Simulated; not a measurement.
# Ba2Zn2S2O2, PBE: a self-consistent calculation at fixed positions

Program: an electronic-structure code (development build), plane waves with its own PAW datasets. The cell is strained, with displaced atoms. It was generated, and needn't be a real material.

## Input

Lengths are in Å, energies in eV and positions fractional. Keys for the starting density, mixing and convergence are left out.

```yaml
crystal:
  lattice:
    - [3.984719, 0.002186, 0.001095]
    - [1.988813, -6.17128, 0.052232]
    - [-0.00169, 0.049195, -6.149235]
  atoms:
    - { symbol: Ba, position: [0.426239, 0.17409, 0.719012] }
    - { symbol: Ba, position: [0.61989, 0.771089, 0.25294] }
    - { symbol: Zn, position: [0.086693, 0.775574, 0.767299] }
    - { symbol: Zn, position: [0.907366, 0.158768, 0.2419] }
    - { symbol: S, position: [0.78962, 0.600353, 0.75679] }
    - { symbol: S, position: [0.335856, 0.36013, 0.244781] }
    - { symbol: O, position: [0.996477, 0.985972, 0.995202] }
    - { symbol: O, position: [0.976864, 0.992096, 0.477242] }
kpoints:
  mp_grid: { grid: [5, 3, 3], shift: [0.0, 0.0, 0.5] }
magnetization:
  spin_polarized: false
scf:
  occupations: { method: fermi_dirac, width: 0.0117 }
  lower_state_search: "off"
hamiltonian:
  pseudopotentials: { kind: paw }
  xc: pbe
basis:
  ecutwfc: 420
```

## Result

- Free energy: -21483.4252 eV per cell, -2685.4282 eV per atom (its zero depends on the PAW datasets)
- Energy extrapolated to zero smearing: -21483.4252 eV per cell
- Valence electrons: 68
- k-points at the start of the run: 23
- Spin: not polarised

Electrons near each atom are the smooth valence density's integral over a sphere (radii in Å: Ba 1.40, Zn 1.40, S 1.32, O 0.95). The spheres may overlap, only waves up to 11 Å⁻¹ are summed, and the values aren't ionic charges.

| Atom | Electrons |
|---|---|
| Ba 1 | 7.42 |
| Ba 2 | 7.42 |
| Zn 3 | 12.11 |
| Zn 4 | 12.33 |
| S 5 | 5.73 |
| S 6 | 5.43 |
| O 7 | 5.72 |
| O 8 | 5.71 |

Long-wave Fourier components of the smooth valence density, as the integral over the cell of the density times exp(-iG·r), in electrons:

| h k l | d, Å | Re | Im |
|---|---|---|---|
| 0 1 0 | 6.172 | 16.0 | 2.18 |
| 0 0 1 | 6.149 | 0.57 | -0.88 |
| 0 1 -1 | 4.392 | 12.7 | 4.97 |
| 0 1 1 | 4.321 | -13.2 | -1.54 |
| 1 0 0 | 3.793 | 17.1 | 2.75 |
| 1 1 0 | 3.791 | 12.8 | 5.88 |
| 1 1 -1 | 3.235 | 11.6 | 4.11 |
| 1 0 1 | 3.235 | 10.1 | 0.90 |
| 1 0 -1 | 3.222 | -6.19 | -1.87 |
| 1 1 1 | 3.219 | -8.28 | -4.60 |
| 0 2 0 | 3.086 | -7.69 | -5.76 |
| 0 0 2 | 3.074 | -20.1 | 1.39 |
| 1 -1 0 | 2.864 | 10.8 | -1.78 |
| 1 2 0 | 2.861 | 11.5 | -0.26 |

This state isn't known to be the ground state.
